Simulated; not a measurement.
# Ca4Zn8Ni4, r2SCAN +U: a self-consistent calculation at fixed positions

Program: an electronic-structure code (development build), plane waves with its own PAW datasets. The cell is a known structure type with other elements put in, at an estimated volume. It was generated, and needn't be a real material.

## Input

Lengths are in Å, energies in eV and positions fractional. Keys for the starting density, mixing and convergence are left out.

```yaml
crystal:
  lattice:
    - [0.0, 8.163268, 0.0]
    - [3.98383, 0.0, 0.0]
    - [1.991915, 4.081634, -7.621471]
  atoms:
    - { symbol: Ca, position: [0.70395, 0.20395, 0.5921] }
    - { symbol: Ca, position: [0.29605, 0.79605, 0.4079] }
    - { symbol: Ca, position: [0.26022, 0.0, 0.0] }
    - { symbol: Ca, position: [0.73978, 0.0, 0.0] }
    - { symbol: Zn, position: [0.35258, 0.19582, 0.60836] }
    - { symbol: Zn, position: [0.03906, 0.19582, 0.60836] }
    - { symbol: Zn, position: [0.64742, 0.80418, 0.39164] }
    - { symbol: Zn, position: [0.96094, 0.80418, 0.39164] }
    - { symbol: Zn, position: [0.92037, 0.42037, 0.15926] }
    - { symbol: Zn, position: [0.07963, 0.57963, 0.84074] }
    - { symbol: Zn, position: [0.57696, 0.57696, 0.84608] }
    - { symbol: Zn, position: [0.42304, 0.42304, 0.15392] }
    - { symbol: Ni, position: [0.60116, 0.35219, 0.29562] }
    - { symbol: Ni, position: [0.10322, 0.35219, 0.29562] }
    - { symbol: Ni, position: [0.39884, 0.64781, 0.70438] }
    - { symbol: Ni, position: [0.89678, 0.64781, 0.70438] }
kpoints:
  mp_grid: { grid: [3, 5, 3], shift: [0.0, 0.0, 0.5] }
magnetization:
  spin_polarized: false
scf:
  occupations: { method: fermi_dirac, width: 0.0139 }
  lower_state_search: "off"
hamiltonian:
  pseudopotentials: { kind: paw }
  xc: r2scan
  hubbard:
    projectors: all-electron-ortho-atomic
    sites: [{ species: Ni, l: d, u_eff: 2.98 }]
basis:
  ecutwfc: 500
```

## Result

- Free energy: -57269.8469 eV per cell, -3579.3654 eV per atom (its zero depends on the PAW datasets)
- Energy extrapolated to zero smearing: -57269.8420 eV per cell
- Valence electrons: 208
- k-points at the start of the run: 16
- Spin: not polarised

Electrons near each atom are the smooth valence density's integral over a sphere (radii in Å: Ca 1.40, Zn 1.40, Ni 1.38). The spheres may overlap, only waves up to 11 Å⁻¹ are summed, and the values aren't ionic charges.

| Atom | Electrons |
|---|---|
| Ca 1 | 8.67 |
| Ca 2 | 8.67 |
| Ca 3 | 8.52 |
| Ca 4 | 8.52 |
| Zn 5 | 11.68 |
| Zn 6 | 11.68 |
| Zn 7 | 11.68 |
| Zn 8 | 11.68 |
| Zn 9 | 11.46 |
| Zn 10 | 11.46 |
| Zn 11 | 11.63 |
| Zn 12 | 11.63 |
| Ni 13 | 18.06 |
| Ni 14 | 18.06 |
| Ni 15 | 18.06 |
| Ni 16 | 18.06 |

Eigenvalues of the Hubbard occupation matrices (for one spin):

- Ni 13 3d: 0.91 0.92 0.93 0.94 0.94
- Ni 14 3d: 0.91 0.92 0.93 0.94 0.94
- Ni 15 3d: 0.91 0.92 0.93 0.94 0.94
- Ni 16 3d: 0.91 0.92 0.93 0.94 0.94

Long-wave Fourier components of the smooth valence density, as its integral over the cell times exp(-iG·r), in electrons:

| h k l | d, Å | Re | Im |
|---|---|---|---|
| 0 0 1 | 7.622 | -26.6 | 0.00 |
| 1 0 0 | 7.196 | 1.61 | 0.00 |
| 1 0 1 | 7.196 | 1.61 | 0.00 |
| 1 0 2 | 4.314 | -9.23 | 0.00 |
| 1 0 -1 | 4.314 | -9.23 | 0.00 |
| 2 0 1 | 4.082 | -37.9 | 0.00 |
| 0 1 0 | 3.854 | -40.0 | 0.00 |
| 0 1 1 | 3.854 | -40.0 | 0.00 |
| 0 0 2 | 3.811 | -38.9 | 0.00 |
| 2 0 0 | 3.598 | 24.8 | 0.00 |
| 2 0 2 | 3.598 | 24.8 | 0.00 |
| 1 1 1 | 3.580 | 7.04 | 0.00 |
| 1 -1 0 | 3.580 | 7.04 | 0.00 |
| 1 1 0 | 3.240 | -5.57 | 0.00 |

This state isn't known to be the ground state.
